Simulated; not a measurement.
# Zr2C2, PBE: a self-consistent calculation at fixed positions

Program: an electronic-structure code (development build), plane waves with its own PAW datasets. The cell is strained, with displaced atoms. It was generated, and needn't be a real material.

## Input

Lengths are in Å, energies in eV and positions fractional. Keys for the starting density, mixing and convergence are left out.

```yaml
crystal:
  lattice:
    - [-2.253424, 4.696137, 2.198581]
    - [2.256331, -0.046708, 2.294905]
    - [2.243011, 2.359556, -0.033388]
  atoms:
    - { symbol: Zr, position: [0.02071, 0.035392, 0.941724] }
    - { symbol: Zr, position: [0.53359, 0.540463, 0.952024] }
    - { symbol: C, position: [0.260649, 0.749129, 0.485784] }
    - { symbol: C, position: [0.758892, 0.207433, 0.484011] }
kpoints:
  mp_grid: { grid: [4, 6, 7], shift: [0.5, 0.5, 0.5] }
magnetization:
  spin_polarized: false
scf:
  occupations: { method: fermi_dirac, width: 0.0223 }
  lower_state_search: "off"
hamiltonian:
  pseudopotentials: { kind: paw }
  xc: pbe
basis:
  ecutwfc: 420
```

## Result

- Free energy: -8872.2107 eV per cell, -2218.0527 eV per atom (its zero depends on the PAW datasets)
- Energy extrapolated to zero smearing: -8872.2104 eV per cell
- Valence electrons: 32
- k-points at the start of the run: 84
- Spin: not polarised

Electrons near each atom are the smooth valence density's integral over a sphere (radii in Å: Zr 1.40, C 1.06). The spheres may overlap, only waves up to 11 Å⁻¹ are summed, and the values aren't ionic charges.

| Atom | Electrons |
|---|---|
| Zr 1 | 10.49 |
| Zr 2 | 10.52 |
| C 3 | 3.90 |
| C 4 | 4.01 |

Long-wave Fourier components of the smooth valence density, as its integral over the cell times exp(-iG·r), in electrons:

| h k l | d, Å | Re | Im |
|---|---|---|---|
| 1 0 0 | 5.246 | 0.09 | 0.74 |
| 1 0 1 | 2.851 | -0.08 | 0.80 |
| 0 1 0 | 2.794 | 0.65 | 0.23 |
| 0 1 1 | 2.721 | -0.66 | 0.39 |
| 1 -1 0 | 2.695 | 6.18 | 1.58 |
| 0 0 1 | 2.674 | 5.47 | 2.99 |
| 1 1 1 | 2.626 | 5.92 | -1.48 |
| 2 0 0 | 2.623 | 5.30 | -2.86 |
| 2 0 1 | 2.364 | 12.2 | -0.17 |
| 1 1 0 | 2.286 | 10.7 | -2.86 |
| 1 -1 -1 | 2.249 | 10.6 | -3.00 |
| 2 -1 0 | 2.133 | -0.31 | 0.54 |
| 2 1 1 | 2.095 | 0.63 | 0.90 |
| 1 0 -1 | 2.088 | 0.03 | 0.02 |

This state isn't known to be the ground state.
